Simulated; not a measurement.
# Ti4Ru2B4, PBE: a self-consistent calculation at fixed positions

Program: an electronic-structure code (development build), plane waves with its own PAW datasets. The cell is a known structure type with other elements put in, then strained and with its atoms displaced. It was generated, and needn't be a real material.

## Input

Lengths are in Å, energies in eV and positions fractional. Keys for the starting density, mixing and convergence are left out.

```yaml
crystal:
  lattice:
    - [5.9044, -0.064157, -0.027644]
    - [-0.064157, 5.835945, -0.023967]
    - [-0.014947, -0.012959, 3.092808]
  atoms:
    - { symbol: Ti, position: [0.193419, 0.681933, 0.480366] }
    - { symbol: Ti, position: [0.342331, 0.179644, 0.497687] }
    - { symbol: Ti, position: [0.808949, 0.297298, 0.513598] }
    - { symbol: Ti, position: [0.667628, 0.817569, 0.495903] }
    - { symbol: Ru, position: [0.008314, 0.033706, 0.963999] }
    - { symbol: Ru, position: [0.490665, 0.509547, 0.995594] }
    - { symbol: B, position: [0.396915, 0.881727, 0.962416] }
    - { symbol: B, position: [0.120797, 0.403143, 0.054865] }
    - { symbol: B, position: [0.608505, 0.138798, 0.01613] }
    - { symbol: B, position: [0.875714, 0.607285, 0.014295] }
kpoints:
  mp_grid: { grid: [3, 3, 6], shift: [0.0, 0.5, 0.5] }
magnetization:
  spin_polarized: false
scf:
  occupations: { method: fermi_dirac, width: 0.1256 }
  lower_state_search: "off"
hamiltonian:
  pseudopotentials: { kind: paw }
  xc: pbe
basis:
  ecutwfc: 420
```

## Result

- Free energy: -22386.6050 eV per cell, -2238.6605 eV per atom (its zero depends on the PAW datasets)
- Energy extrapolated to zero smearing: -22386.5370 eV per cell
- Valence electrons: 92
- k-points at the start of the run: 27
- Spin: not polarised

Electrons near each atom are the smooth valence density's integral over a sphere (radii in Å: Ti 1.40, Ru 1.40, B 1.15). The spheres may overlap, only waves up to 11 Å⁻¹ are summed, and the values aren't ionic charges.

| Atom | Electrons |
|---|---|
| Ti 1 | 11.50 |
| Ti 2 | 11.57 |
| Ti 3 | 11.63 |
| Ti 4 | 11.45 |
| Ru 5 | 15.46 |
| Ru 6 | 15.69 |
| B 7 | 3.17 |
| B 8 | 3.12 |
| B 9 | 3.25 |
| B 10 | 2.93 |

Long-wave Fourier components of the smooth valence density, as its integral over the cell times exp(-iG·r), in electrons:

| h k l | d, Å | Re | Im |
|---|---|---|---|
| 1 0 0 | 5.903 | -3.79 | -1.16 |
| 0 1 0 | 5.835 | 0.56 | -2.59 |
| 1 -1 0 | 4.196 | 11.3 | 4.11 |
| 1 1 0 | 4.105 | 14.9 | -1.87 |
| 0 0 1 | 3.093 | -4.71 | 1.46 |
| 2 0 0 | 2.952 | 2.28 | 0.68 |
| 0 2 0 | 2.917 | -1.39 | -6.67 |
| 1 0 -1 | 2.750 | 2.98 | -2.33 |
| 0 1 -1 | 2.742 | -2.87 | -3.38 |
| 1 0 1 | 2.729 | 0.77 | 0.20 |
| 0 1 1 | 2.723 | -0.25 | 1.32 |
| 2 -1 0 | 2.657 | -14.2 | 0.88 |
| 1 -2 0 | 2.639 | 14.6 | 0.01 |
| 2 1 0 | 2.611 | 16.4 | -2.79 |

This state isn't known to be the ground state.
